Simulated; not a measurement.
# Ir4Sb12, LDA: a self-consistent calculation at fixed positions

Program: an electronic-structure code (development build), plane waves with its own PAW datasets. The cell is strained, with displaced atoms. It was generated, and needn't be a real material.

## Input

Lengths are in Å, energies in eV and positions fractional. Keys for the starting density, mixing and convergence are left out.

```yaml
crystal:
  lattice:
    - [-4.585475, 4.628045, 4.737338]
    - [4.580299, -4.734043, 4.838161]
    - [4.632396, 4.780964, -4.843336]
  atoms:
    - { symbol: Ir, position: [0.527485, 0.520146, 0.514939] }
    - { symbol: Ir, position: [0.990057, 0.989368, 0.486135] }
    - { symbol: Ir, position: [0.513538, 0.998901, 0.007719] }
    - { symbol: Ir, position: [0.00257, 0.500287, 0.000252] }
    - { symbol: Sb, position: [0.514415, 0.155164, 0.367945] }
    - { symbol: Sb, position: [0.811275, 0.131223, 0.640013] }
    - { symbol: Sb, position: [0.502956, 0.844456, 0.641545] }
    - { symbol: Sb, position: [0.15725, 0.825291, 0.297886] }
    - { symbol: Sb, position: [0.325892, 0.486885, 0.16535] }
    - { symbol: Sb, position: [0.648757, 0.807085, 0.170239] }
    - { symbol: Sb, position: [0.664973, 0.524556, 0.874042] }
    - { symbol: Sb, position: [0.311474, 0.166269, 0.808058] }
    - { symbol: Sb, position: [0.134808, 0.329162, 0.484503] }
    - { symbol: Sb, position: [0.163477, 0.670909, 0.820526] }
    - { symbol: Sb, position: [0.858911, 0.646246, 0.501232] }
    - { symbol: Sb, position: [0.82796, 0.325115, 0.173983] }
kpoints:
  mp_grid: { grid: [3, 3, 3], shift: [0.0, 0.0, 0.5] }
magnetization:
  spin_polarized: false
scf:
  occupations: { method: fermi_dirac, width: 0.0757 }
  lower_state_search: "off"
hamiltonian:
  pseudopotentials: { kind: paw }
  xc: lda
basis:
  ecutwfc: 420
```

## Result

- Free energy: -122686.1438 eV per cell, -7667.8840 eV per atom (its zero depends on the PAW datasets)
- Energy extrapolated to zero smearing: -122686.1408 eV per cell
- Valence electrons: 248
- k-points at the start of the run: 14
- Spin: not polarised

Electrons near each atom are the smooth valence density's integral over a sphere (radii in Å: Ir 1.40, Sb 1.40). The spheres may overlap, only waves up to 11 Å⁻¹ are summed, and the values aren't ionic charges.

| Atom | Electrons |
|---|---|
| Ir 1 | 16.04 |
| Ir 2 | 16.34 |
| Ir 3 | 16.05 |
| Ir 4 | 16.19 |
| Sb 5 | 13.15 |
| Sb 6 | 13.28 |
| Sb 7 | 13.17 |
| Sb 8 | 13.28 |
| Sb 9 | 13.16 |
| Sb 10 | 13.28 |
| Sb 11 | 13.16 |
| Sb 12 | 13.15 |
| Sb 13 | 13.10 |
| Sb 14 | 13.15 |
| Sb 15 | 13.20 |
| Sb 16 | 13.21 |

Long-wave Fourier components of the smooth valence density, as the integral over the cell of the density times exp(-iG·r), in electrons:

| h k l | d, Å | Re | Im |
|---|---|---|---|
| 0 1 -1 | 6.786 | -18.7 | 1.38 |
| 1 0 -1 | 6.641 | -15.5 | -1.94 |
| 1 0 0 | 6.636 | -9.43 | 5.98 |
| 0 1 0 | 6.635 | -11.6 | 5.74 |
| 0 0 1 | 6.615 | -16.9 | -4.72 |
| 1 -1 0 | 6.549 | -15.6 | 2.98 |
| 1 1 -1 | 4.787 | -43.2 | 1.91 |
| 1 -1 1 | 4.703 | -41.3 | 2.20 |
| 1 -1 -1 | 4.606 | -44.9 | -4.72 |
| 1 1 -2 | 3.909 | -13.9 | -3.79 |
| 0 2 -1 | 3.892 | -19.0 | 0.76 |
| 0 1 -2 | 3.880 | -16.8 | -1.51 |
| 1 -2 1 | 3.852 | -20.7 | 1.72 |
| 1 1 0 | 3.848 | -13.6 | -1.34 |

This state isn't known to be the ground state.
